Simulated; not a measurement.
# ReSe6Cs2, PBEsol: a self-consistent calculation at fixed positions

Program: an electronic-structure code (development build), plane waves with its own PAW datasets. The cell is a known structure type with other elements put in, at an estimated volume. It was generated, and needn't be a real material.

## Input

Lengths are in Å, energies in eV and positions fractional. Keys for the starting density, mixing and convergence are left out.

```yaml
crystal:
  lattice:
    - [7.362447, 0.0, 0.0]
    - [-3.681224, 6.376069, 0.0]
    - [0.0, 0.0, 5.791995]
  atoms:
    - { symbol: Re, position: [0.0, 0.0, 0.0] }
    - { symbol: Se, position: [0.3027, 0.15135, 0.2165] }
    - { symbol: Se, position: [0.84865, 0.15135, 0.2165] }
    - { symbol: Se, position: [0.84865, 0.6973, 0.2165] }
    - { symbol: Se, position: [0.15135, 0.3027, 0.7835] }
    - { symbol: Se, position: [0.15135, 0.84865, 0.7835] }
    - { symbol: Se, position: [0.6973, 0.84865, 0.7835] }
    - { symbol: Cs, position: [0.3333, 0.6667, 0.30027] }
    - { symbol: Cs, position: [0.6667, 0.3333, 0.69973] }
kpoints:
  mp_grid: { grid: [3, 3, 3], shift: [0.0, 0.0, 0.5] }
magnetization:
  spin_polarized: false
scf:
  occupations: { method: fermi_dirac }
  lower_state_search: "off"
hamiltonian:
  pseudopotentials: { kind: paw }
  xc: pbesol
basis:
  ecutwfc: 420
```

## Result

- Free energy: -54454.4705 eV per cell, -6050.4967 eV per atom (its zero depends on the PAW datasets)
- Energy extrapolated to zero smearing: -54454.2815 eV per cell
- Valence electrons: 129
- k-points at the start of the run: 10
- Spin: not polarised

Electrons near each atom are the smooth valence density's integral over a sphere (radii in Å: Re 1.40, Se 1.40, Cs 1.40). The spheres may overlap, only waves up to 11 Å⁻¹ are summed, and the values aren't ionic charges.

| Atom | Electrons |
|---|---|
| Re 1 | 14.39 |
| Se 2 | 15.04 |
| Se 3 | 15.04 |
| Se 4 | 15.04 |
| Se 5 | 15.04 |
| Se 6 | 15.04 |
| Se 7 | 15.04 |
| Cs 8 | 6.70 |
| Cs 9 | 6.70 |

Long-wave Fourier components of the smooth valence density, as its integral over the cell times exp(-iG·r), in electrons:

| h k l | d, Å | Re | Im |
|---|---|---|---|
| 0 1 0 | 6.376 | 30.4 | 0.00 |
| 1 0 0 | 6.376 | 30.4 | 0.00 |
| 1 -1 0 | 6.376 | 30.4 | 0.00 |
| 0 0 1 | 5.792 | 26.3 | 0.00 |
| 0 1 1 | 4.287 | 7.82 | 0.00 |
| 0 1 -1 | 4.287 | 26.0 | 0.00 |
| 1 0 1 | 4.287 | 26.0 | 0.00 |
| 1 0 -1 | 4.287 | 7.82 | 0.00 |
| 1 -1 1 | 4.287 | 7.82 | 0.00 |
| 1 -1 -1 | 4.287 | 26.0 | 0.00 |
| 1 1 0 | 3.681 | -4.13 | 0.00 |
| 1 -2 0 | 3.681 | -4.13 | 0.00 |
| 2 -1 0 | 3.681 | -4.13 | 0.00 |
| 0 2 0 | 3.188 | -27.1 | 0.00 |

This state isn't known to be the ground state.
